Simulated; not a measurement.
# B6Os9Lu3, PBE: a self-consistent calculation at fixed positions

Program: an electronic-structure code (development build), plane waves with its own PAW datasets. The cell is a slab in vacuum. It was generated, and needn't be a real material.

## Input

Lengths are in Å, energies in eV and positions fractional. Keys for the starting density, mixing and convergence are left out.

```yaml
crystal:
  lattice:
    - [2.94759, 0.0, 0.0]
    - [0.002147, 5.360343, 0.0]
    - [0.0, 0.0, 25.728409]
  atoms:
    - { symbol: B, position: [0.987819, 0.936592, 0.153136] }
    - { symbol: B, position: [0.037191, 0.450676, 0.328893] }
    - { symbol: B, position: [0.041851, 0.970302, 0.50508] }
    - { symbol: B, position: [0.012249, 0.437686, 0.082881] }
    - { symbol: B, position: [0.026548, 0.895535, 0.269749] }
    - { symbol: B, position: [0.037642, 0.423179, 0.445042] }
    - { symbol: Os, position: [0.532202, 0.406649, 0.02824] }
    - { symbol: Os, position: [0.500649, 0.958505, 0.209731] }
    - { symbol: Os, position: [0.559786, 0.431258, 0.381494] }
    - { symbol: Os, position: [0.504289, 0.19466, 0.117824] }
    - { symbol: Os, position: [0.550542, 0.655944, 0.298622] }
    - { symbol: Os, position: [0.510933, 0.190024, 0.471694] }
    - { symbol: Os, position: [0.497791, 0.663958, 0.122881] }
    - { symbol: Os, position: [0.537033, 0.182175, 0.294997] }
    - { symbol: Os, position: [0.553594, 0.69903, 0.482366] }
    - { symbol: Lu, position: [0.018477, 0.907163, 0.029076] }
    - { symbol: Lu, position: [0.003667, 0.421725, 0.202027] }
    - { symbol: Lu, position: [0.062864, 0.923022, 0.384351] }
kpoints:
  mp_grid: { grid: [6, 4, 1], shift: [0.5, 0.0, 0.0] }
magnetization:
  spin_polarized: false
scf:
  occupations: { method: fermi_dirac }
  lower_state_search: "off"
hamiltonian:
  pseudopotentials: { kind: paw }
  xc: pbe
basis:
  ecutwfc: 420
```

## Result

- Free energy: -147590.3923 eV per cell, -8199.4662 eV per atom (its zero depends on the PAW datasets)
- Energy extrapolated to zero smearing: -147590.1911 eV per cell
- Valence electrons: 237
- k-points at the start of the run: 12
- Spin: not polarised

Electrons near each atom are the smooth valence density's integral over a sphere (radii in Å: B 1.15, Os 1.40, Lu 1.40). The spheres may overlap, only waves up to 11 Å⁻¹ are summed, and the values aren't ionic charges.

| Atom | Electrons |
|---|---|
| B 1 | 3.54 |
| B 2 | 4.08 |
| B 3 | 3.18 |
| B 4 | 3.74 |
| B 5 | 3.56 |
| B 6 | 3.49 |
| Os 7 | 15.10 |
| Os 8 | 15.57 |
| Os 9 | 15.70 |
| Os 10 | 15.47 |
| Os 11 | 15.83 |
| Os 12 | 15.49 |
| Os 13 | 15.41 |
| Os 14 | 15.43 |
| Os 15 | 15.01 |
| Lu 16 | 22.97 |
| Lu 17 | 23.25 |
| Lu 18 | 23.10 |

Long-wave Fourier components of the smooth valence density, as its integral over the cell times exp(-iG·r), in electrons:

| h k l | d, Å | Re | Im |
|---|---|---|---|
| 0 0 1 | 25.728 | 0.37 | -141 |
| 0 0 2 | 12.864 | 14.6 | -1.17 |
| 0 0 3 | 8.576 | 0.83 | -44.5 |
| 0 0 4 | 6.432 | 14.3 | 0.42 |
| 0 1 0 | 5.360 | 4.12 | 0.40 |
| 0 1 1 | 5.248 | -7.11 | 1.16 |
| 0 1 -1 | 5.248 | 1.46 | -5.28 |
| 0 0 5 | 5.146 | 12.8 | -20.1 |
| 0 1 2 | 4.948 | 7.55 | 17.3 |
| 0 1 -2 | 4.948 | 18.1 | 1.31 |
| 0 1 3 | 4.545 | 16.4 | 0.53 |
| 0 1 -3 | 4.545 | 5.85 | 17.8 |
| 0 0 6 | 4.288 | 26.1 | -22.3 |
| 0 1 4 | 4.118 | 11.3 | -5.05 |

This state isn't known to be the ground state.
